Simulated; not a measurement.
# LiIrF6, PBE: a self-consistent calculation at fixed positions

Program: an electronic-structure code (development build), plane waves with its own PAW datasets. The cell is a known structure type with other elements put in, at an estimated volume. It was generated, and needn't be a real material.

## Input

Lengths are in Å, energies in eV and positions fractional. Keys for the starting density, mixing and convergence are left out.

```yaml
crystal:
  lattice:
    - [2.511778, 4.350524, 0.0]
    - [-2.511778, 4.350524, 0.0]
    - [0.0, -2.900349, 4.522639]
  atoms:
    - { symbol: Li, position: [0.5, 0.5, 0.5] }
    - { symbol: Ir, position: [0.0, 0.0, 0.0] }
    - { symbol: F, position: [0.2352, 0.8902, 0.7615] }
    - { symbol: F, position: [0.6361, 0.2352, 0.7615] }
    - { symbol: F, position: [0.8902, 0.6361, 0.7615] }
    - { symbol: F, position: [0.7648, 0.1098, 0.2385] }
    - { symbol: F, position: [0.3639, 0.7648, 0.2385] }
    - { symbol: F, position: [0.1098, 0.3639, 0.2385] }
kpoints:
  mp_grid: { grid: [4, 4, 4], shift: [0.0, 0.0, 0.0] }
magnetization:
  spin_polarized: false
scf:
  occupations: { method: fermi_dirac }
  lower_state_search: "off"
hamiltonian:
  pseudopotentials: { kind: paw }
  xc: pbe
basis:
  ecutwfc: 420
```

## Result

- Free energy: -16988.4549 eV per cell, -2123.5569 eV per atom (its zero depends on the PAW datasets)
- Energy extrapolated to zero smearing: -16988.2897 eV per cell
- Valence electrons: 62
- k-points at the start of the run: 14
- Spin: not polarised

Electrons near each atom are the smooth valence density's integral over a sphere (radii in Å: Li 1.40, Ir 1.40, F 0.96). The spheres may overlap, only waves up to 11 Å⁻¹ are summed, and the values aren't ionic charges.

| Atom | Electrons |
|---|---|
| Li 1 | 3.25 |
| Ir 2 | 17.26 |
| F 3 | 6.74 |
| F 4 | 6.74 |
| F 5 | 6.74 |
| F 6 | 6.74 |
| F 7 | 6.74 |
| F 8 | 6.74 |

Long-wave Fourier components of the smooth valence density, as its integral over the cell times exp(-iG·r), in electrons:

| h k l | d, Å | Re | Im |
|---|---|---|---|
| 0 0 1 | 4.523 | 13.3 | 0.00 |
| 0 1 0 | 4.143 | 12.6 | 0.00 |
| 1 0 0 | 4.143 | 12.6 | 0.00 |
| 1 1 -1 | 4.143 | 12.6 | 0.00 |
| 1 0 -1 | 3.662 | 18.1 | 0.00 |
| 0 1 -1 | 3.662 | 18.1 | 0.00 |
| 1 1 0 | 3.662 | 18.1 | 0.00 |
| 0 1 1 | 2.675 | 6.44 | 0.00 |
| 1 0 1 | 2.675 | 6.44 | 0.00 |
| 1 1 -2 | 2.675 | 6.44 | 0.00 |
| 1 2 -1 | 2.512 | -3.92 | 0.00 |
| 1 -1 0 | 2.512 | -3.92 | 0.00 |
| 2 1 -1 | 2.512 | -3.92 | 0.00 |
| 0 1 -2 | 2.302 | 4.19 | 0.00 |

This state isn't known to be the ground state.
